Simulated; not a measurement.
# Co3Hg3Si3, r2SCAN: a self-consistent calculation at fixed positions

Program: an electronic-structure code (development build), plane waves with its own PAW datasets. The cell is a known structure type with other elements put in, at an estimated volume. It was generated, and needn't be a real material.

## Input

Lengths are in Å, energies in eV and positions fractional. Keys for the starting density, mixing and convergence are left out.

```yaml
crystal:
  lattice:
    - [3.462043, 5.996434, 0.0]
    - [-3.462043, 5.996434, 0.0]
    - [0.0, 0.0, 3.8037]
  atoms:
    - { symbol: Co, position: [0.248, 0.752, 0.0] }
    - { symbol: Co, position: [0.752, 0.0, 0.0] }
    - { symbol: Co, position: [0.0, 0.248, 0.0] }
    - { symbol: Hg, position: [0.58, 0.42, 0.5] }
    - { symbol: Hg, position: [0.42, 0.0, 0.5] }
    - { symbol: Hg, position: [0.0, 0.58, 0.5] }
    - { symbol: Si, position: [0.0, 0.0, 0.5] }
    - { symbol: Si, position: [0.3333, 0.3334, 0.0] }
    - { symbol: Si, position: [0.6667, 0.6666, 0.0] }
kpoints:
  mp_grid: { grid: [3, 3, 5], shift: [0.0, 0.0, 0.5] }
magnetization:
  spin_polarized: false
scf:
  occupations: { method: fermi_dirac }
  lower_state_search: "off"
hamiltonian:
  pseudopotentials: { kind: paw }
  xc: r2scan
basis:
  ecutwfc: 500
```

## Result

- Free energy: -58789.9899 eV per cell, -6532.2211 eV per atom (its zero depends on the PAW datasets)
- Energy extrapolated to zero smearing: -58789.8716 eV per cell
- Valence electrons: 123
- k-points at the start of the run: 12
- Spin: not polarised

Electrons near each atom are the smooth valence density's integral over a sphere (radii in Å: Co 1.39, Hg 1.40, Si 1.40). The spheres may overlap, only waves up to 11 Å⁻¹ are summed, and the values aren't ionic charges.

| Atom | Electrons |
|---|---|
| Co 1 | 16.35 |
| Co 2 | 16.35 |
| Co 3 | 16.35 |
| Hg 4 | 18.62 |
| Hg 5 | 18.62 |
| Hg 6 | 18.62 |
| Si 7 | 3.28 |
| Si 8 | 3.18 |
| Si 9 | 3.18 |

Long-wave Fourier components of the smooth valence density, as its integral over the cell times exp(-iG·r), in electrons:

| h k l | d, Å | Re | Im |
|---|---|---|---|
| 0 1 0 | 5.996 | 2.84 | 0.00 |
| 1 0 0 | 5.996 | 2.85 | 0.00 |
| 1 1 0 | 5.996 | 2.85 | 0.00 |
| 0 0 1 | 3.804 | -0.41 | 0.00 |
| 1 2 0 | 3.462 | -25.7 | 1.51 |
| 1 -1 0 | 3.462 | -25.7 | 1.51 |
| 2 1 0 | 3.462 | -25.7 | -1.51 |
| 0 1 1 | 3.212 | 20.8 | 0.00 |
| 0 1 -1 | 3.212 | 20.8 | 0.00 |
| 1 0 1 | 3.212 | 20.8 | 0.00 |
| 1 0 -1 | 3.212 | 20.8 | 0.00 |
| 1 1 1 | 3.212 | 20.8 | 0.00 |
| 1 1 -1 | 3.212 | 20.8 | 0.00 |
| 0 2 0 | 2.998 | 13.3 | 0.00 |

This state isn't known to be the ground state.
